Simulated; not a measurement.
# SiPbF5, PBE: a self-consistent calculation at fixed positions

Program: an electronic-structure code (development build), plane waves with its own PAW datasets. The cell is a known structure type with other elements put in, then strained and with its atoms displaced. It was generated, and needn't be a real material.

## Input

Lengths are in Å, energies in eV and positions fractional. Keys for the starting density, mixing and convergence are left out.

```yaml
crystal:
  lattice:
    - [0.104629, 0.110844, 3.783723]
    - [3.912917, -3.190854, 1.903397]
    - [3.869713, 3.263765, -1.688765]
  atoms:
    - { symbol: Si, position: [0.020726, 0.96444, 0.031969] }
    - { symbol: Pb, position: [0.029892, 0.512298, 0.490014] }
    - { symbol: F, position: [0.042481, 0.727099, 0.76183] }
    - { symbol: F, position: [0.010496, 0.24604, 0.254575] }
    - { symbol: F, position: [0.513336, 0.502901, 0.519866] }
    - { symbol: F, position: [0.773356, 0.768974, 0.2459] }
    - { symbol: F, position: [0.314626, 0.206415, 0.781124] }
kpoints:
  mp_grid: { grid: [5, 4, 4], shift: [0.5, 0.0, 0.5] }
magnetization:
  spin_polarized: false
scf:
  occupations: { method: fermi_dirac }
  lower_state_search: "off"
hamiltonian:
  pseudopotentials: { kind: paw }
  xc: pbe
basis:
  ecutwfc: 420
```

## Result

- Free energy: -16573.3499 eV per cell, -2367.6214 eV per atom (its zero depends on the PAW datasets)
- Energy extrapolated to zero smearing: -16573.3194 eV per cell
- Valence electrons: 53
- k-points at the start of the run: 40
- Spin: not polarised

Electrons near each atom are the smooth valence density's integral over a sphere (radii in Å: Si 1.40, Pb 1.40, F 0.96). The spheres may overlap, only waves up to 11 Å⁻¹ are summed, and the values aren't ionic charges.

| Atom | Electrons |
|---|---|
| Si 1 | 3.11 |
| Pb 2 | 14.29 |
| F 3 | 6.83 |
| F 4 | 6.80 |
| F 5 | 6.98 |
| F 6 | 7.05 |
| F 7 | 6.74 |

Long-wave Fourier components of the smooth valence density, as its integral over the cell times exp(-iG·r), in electrons:

| h k l | d, Å | Re | Im |
|---|---|---|---|
| 0 0 1 | 5.052 | -13.0 | -0.38 |
| 0 1 0 | 4.972 | -12.9 | 1.48 |
| 0 1 1 | 3.886 | 16.8 | -1.43 |
| 1 1 0 | 3.470 | -11.9 | 3.91 |
| 1 0 0 | 3.356 | 13.4 | -2.83 |
| 1 0 -1 | 3.325 | -13.0 | 4.56 |
| 0 1 -1 | 3.278 | 15.2 | -0.26 |
| 1 1 -1 | 3.193 | 12.3 | -2.39 |
| 1 1 1 | 2.615 | -8.38 | 1.19 |
| 0 0 2 | 2.526 | -7.89 | 1.97 |
| 1 2 0 | 2.514 | -10.9 | -1.00 |
| 0 2 0 | 2.486 | -7.14 | -3.88 |
| 1 -1 -1 | 2.472 | -9.81 | 0.99 |
| 1 0 1 | 2.458 | 9.08 | -4.01 |

This state isn't known to be the ground state.
